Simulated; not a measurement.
# LuPd3, PBEsol: a self-consistent calculation at fixed positions

Program: an electronic-structure code (development build), plane waves with its own PAW datasets. The cell is a known structure type with other elements put in, at an estimated volume. It was generated, and needn't be a real material.

## Input

Lengths are in Å, energies in eV and positions fractional. Keys for the starting density, mixing and convergence are left out.

```yaml
crystal:
  lattice:
    - [4.03541161, 0.0, 0.0]
    - [0.0, 4.03541161, 0.0]
    - [0.0, 0.0, 4.03541161]
  atoms:
    - { symbol: Lu, position: [0.0, 0.0, 0.0] }
    - { symbol: Pd, position: [0.0, 0.5, 0.5], spin: 1, spin_axis: [1.0, 0.0, 0.0] }
    - { symbol: Pd, position: [0.5, 0.0, 0.5], spin: 1, spin_axis: [1.0, 0.0, 0.0] }
    - { symbol: Pd, position: [0.5, 0.5, 0.0], spin: 1, spin_axis: [1.0, 0.0, 0.0] }
kpoints:
  mp_grid: { grid: [5, 5, 5], shift: [0.5, 0.5, 0.5] }
magnetization:
  noncollinear: true
  spin_orbit: false
  spin_spiral: { q: [0.353, 0.128, -0.388] }
scf:
  occupations: { method: fermi_dirac }
hamiltonian:
  pseudopotentials: { kind: paw }
  xc: pbesol
basis:
  ecutwfc: 420
```

## Result

- Free energy: -35335.0046 eV per cell, -8833.7512 eV per atom (its zero depends on the PAW datasets)
- Energy extrapolated to zero smearing: -35334.9658 eV per cell
- Valence electrons: 79
- k-points at the start of the run: 63
- Spin: spinor wavefunctions, with every site's spin moment under 0.01 μB

Electrons near each atom are the smooth valence density's integral over a sphere (radii in Å: Lu 1.40, Pd 1.40). The spheres may overlap, only waves up to 11 Å⁻¹ are summed, and the values aren't ionic charges.

| Atom | Electrons |
|---|---|
| Lu 1 | 23.08 |
| Pd 2 | 17.39 |
| Pd 3 | 17.39 |
| Pd 4 | 17.39 |

Long-wave Fourier components of the smooth valence density, as its integral over the cell times exp(-iG·r), in electrons:

| h k l | d, Å | Re | Im |
|---|---|---|---|
| 0 0 1 | 4.035 | 5.81 | 0.00 |
| 0 1 0 | 4.035 | 5.81 | 0.00 |
| 1 0 0 | 4.035 | 5.81 | 0.00 |
| 0 1 1 | 2.853 | 5.51 | 0.00 |
| 0 1 -1 | 2.853 | 5.51 | 0.00 |
| 1 0 1 | 2.853 | 5.51 | 0.00 |
| 1 0 -1 | 2.853 | 5.51 | 0.00 |
| 1 1 0 | 2.853 | 5.51 | 0.00 |
| 1 -1 0 | 2.853 | 5.51 | 0.00 |
| 1 1 1 | 2.330 | 41.6 | 0.00 |
| 1 1 -1 | 2.330 | 41.6 | 0.00 |
| 1 -1 1 | 2.330 | 41.6 | 0.00 |
| 1 -1 -1 | 2.330 | 41.6 | 0.00 |
| 0 0 2 | 2.018 | 35.1 | 0.00 |

This state isn't known to be the ground state.
